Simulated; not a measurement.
# Na2Eu2As2S7, a composed functional: a self-consistent calculation at fixed positions

Program: an electronic-structure code (development build), plane waves with its own PAW datasets. The cell is a crystal's, with a point defect. It was generated, and needn't be a real material.

## Input

Lengths are in Å, energies in eV and positions fractional. Keys for the starting density, mixing and convergence are left out.

```yaml
crystal:
  lattice:
    - [-10.209698, -0.026757, 0.00202]
    - [-0.014013, -5.119715, 3.45298]
    - [0.012646, 5.166115, 3.521321]
  atoms:
    - { symbol: Na, position: [0.754964, 0.802817, 0.400633] }
    - { symbol: Na, position: [0.254989, 0.410787, 0.774675] }
    - { symbol: Eu, position: [0.485411, 0.031907, 0.021481] }
    - { symbol: Eu, position: [0.010575, 0.015156, 0.030955] }
    - { symbol: As, position: [0.252428, 0.772706, 0.348063] }
    - { symbol: As, position: [0.75651, 0.353413, 0.787416] }
    - { symbol: S, position: [0.433542, 0.606876, 0.178997] }
    - { symbol: S, position: [0.568161, 0.18042, 0.599766] }
    - { symbol: S, position: [0.925633, 0.17756, 0.60659] }
    - { symbol: S, position: [0.255515, 0.87488, 0.72772] }
    - { symbol: S, position: [0.744242, 0.73775, 0.87966] }
    - { symbol: S, position: [0.745381, 0.30993, 0.129715] }
    - { symbol: S, position: [0.241637, 0.117784, 0.279216] }
kpoints:
  mp_grid: { grid: [2, 3, 3], shift: [0.0, 0.0, 0.0] }
magnetization:
  spin_polarized: false
scf:
  occupations: { method: fermi_dirac }
  lower_state_search: "off"
hamiltonian:
  pseudopotentials: { kind: paw }
  xc: { exchange: { slater: 0.38, pbe: 0.62 }, correlation: lda }
basis:
  ecutwfc: 420
```

## Result

- Free energy: -36437.5153 eV per cell, -2802.8858 eV per atom (its zero depends on the PAW datasets)
- Energy extrapolated to zero smearing: -36436.5837 eV per cell
- Valence electrons: 124
- k-points at the start of the run: 10
- Spin: not polarised

Electrons near each atom are the smooth valence density's integral over a sphere (radii in Å: Na 1.40, Eu 1.40, As 1.40, S 1.32). The spheres may overlap, only waves up to 11 Å⁻¹ are summed, and the values aren't ionic charges.

| Atom | Electrons |
|---|---|
| Na 1 | 8.22 |
| Na 2 | 8.17 |
| Eu 3 | 14.64 |
| Eu 4 | 14.69 |
| As 5 | 14.25 |
| As 6 | 14.45 |
| S 7 | 5.35 |
| S 8 | 5.26 |
| S 9 | 5.40 |
| S 10 | 5.39 |
| S 11 | 5.34 |
| S 12 | 5.32 |
| S 13 | 5.38 |

Long-wave Fourier components of the smooth valence density, as its integral over the cell times exp(-iG·r), in electrons:

| h k l | d, Å | Re | Im |
|---|---|---|---|
| 1 0 0 | 10.210 | -5.25 | 0.09 |
| 0 0 1 | 5.808 | 17.4 | 1.92 |
| 0 1 0 | 5.737 | 22.7 | -3.50 |
| 0 1 -1 | 5.143 | -9.90 | 2.94 |
| 2 0 0 | 5.105 | -24.1 | 5.91 |
| 1 0 -1 | 5.054 | 12.5 | 1.69 |
| 1 0 1 | 5.043 | -16.6 | 7.56 |
| 1 1 0 | 5.008 | 18.9 | -9.48 |
| 1 -1 0 | 4.994 | -11.5 | -6.08 |
| 1 1 -1 | 4.603 | 1.11 | -1.80 |
| 1 -1 1 | 4.583 | 5.13 | -9.40 |
| 2 0 -1 | 3.839 | 23.7 | 8.90 |
| 2 0 1 | 3.829 | 25.1 | -6.20 |
| 2 1 0 | 3.820 | 26.5 | -14.1 |

This state isn't known to be the ground state.
